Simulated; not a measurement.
# ZrCs2Cl6, a composed functional: a self-consistent calculation at fixed positions

Program: an electronic-structure code (development build), plane waves with its own PAW datasets. The cell matches entry 1010196 of the Crystallography Open Database, at 0.988 times its volume per atom.

## Input

Lengths are in Å, energies in eV and positions fractional. Keys for the starting density, mixing and convergence are left out.

```yaml
crystal:
  lattice:
    - [0.0, 5.18304, 5.18304]
    - [5.18304, 0.0, 5.18304]
    - [5.18304, 5.18304, 0.0]
  atoms:
    - { symbol: Zr, position: [0.0, 0.0, 0.0] }
    - { symbol: Cs, position: [0.25, 0.25, 0.25] }
    - { symbol: Cs, position: [0.75, 0.75, 0.75] }
    - { symbol: Cl, position: [0.765, 0.235, 0.235] }
    - { symbol: Cl, position: [0.235, 0.765, 0.235] }
    - { symbol: Cl, position: [0.235, 0.765, 0.765] }
    - { symbol: Cl, position: [0.765, 0.235, 0.765] }
    - { symbol: Cl, position: [0.235, 0.235, 0.765] }
    - { symbol: Cl, position: [0.765, 0.765, 0.235] }
kpoints:
  mp_grid: { grid: [3, 3, 3], shift: [0.0, 0.0, 0.0] }
magnetization:
  spin_polarized: false
scf:
  occupations: { method: fermi_dirac }
  lower_state_search: "off"
hamiltonian:
  pseudopotentials: { kind: paw }
  xc: { exchange: { pbe: 0.3, rpbe: 0.7 }, correlation: pbesol }
basis:
  ecutwfc: 420
```

## Result

- Free energy: -22100.4824 eV per cell, -2455.6092 eV per atom (its zero depends on the PAW datasets)
- Energy extrapolated to zero smearing: -22100.4824 eV per cell
- Valence electrons: 72
- k-points at the start of the run: 4
- Spin: not polarised

Electrons near each atom are the smooth valence density's integral over a sphere (radii in Å: Zr 1.40, Cs 1.40, Cl 1.28). The spheres may overlap, only waves up to 11 Å⁻¹ are summed, and the values aren't ionic charges.

| Atom | Electrons |
|---|---|
| Zr 1 | 10.10 |
| Cs 2 | 6.70 |
| Cs 3 | 6.70 |
| Cl 4 | 6.28 |
| Cl 5 | 6.28 |
| Cl 6 | 6.28 |
| Cl 7 | 6.28 |
| Cl 8 | 6.28 |
| Cl 9 | 6.28 |

Long-wave Fourier components of the smooth valence density, as its integral over the cell times exp(-iG·r), in electrons:

| h k l | d, Å | Re | Im |
|---|---|---|---|
| 0 0 1 | 5.985 | 12.9 | 0.00 |
| 0 1 0 | 5.985 | 12.9 | 0.00 |
| 1 0 0 | 5.985 | 12.9 | 0.00 |
| 1 1 1 | 5.985 | 12.9 | 0.00 |
| 0 1 1 | 5.183 | 8.52 | 0.00 |
| 1 0 1 | 5.183 | 8.52 | 0.00 |
| 1 1 0 | 5.183 | 8.52 | 0.00 |
| 0 1 -1 | 3.665 | 6.83 | 0.00 |
| 1 0 -1 | 3.665 | 6.83 | 0.00 |
| 1 1 2 | 3.665 | 6.83 | 0.00 |
| 1 2 1 | 3.665 | 6.83 | 0.00 |
| 1 -1 0 | 3.665 | 6.83 | 0.00 |
| 2 1 1 | 3.665 | 6.83 | 0.00 |
| 0 1 2 | 3.126 | 5.35 | 0.00 |

This state isn't known to be the ground state.
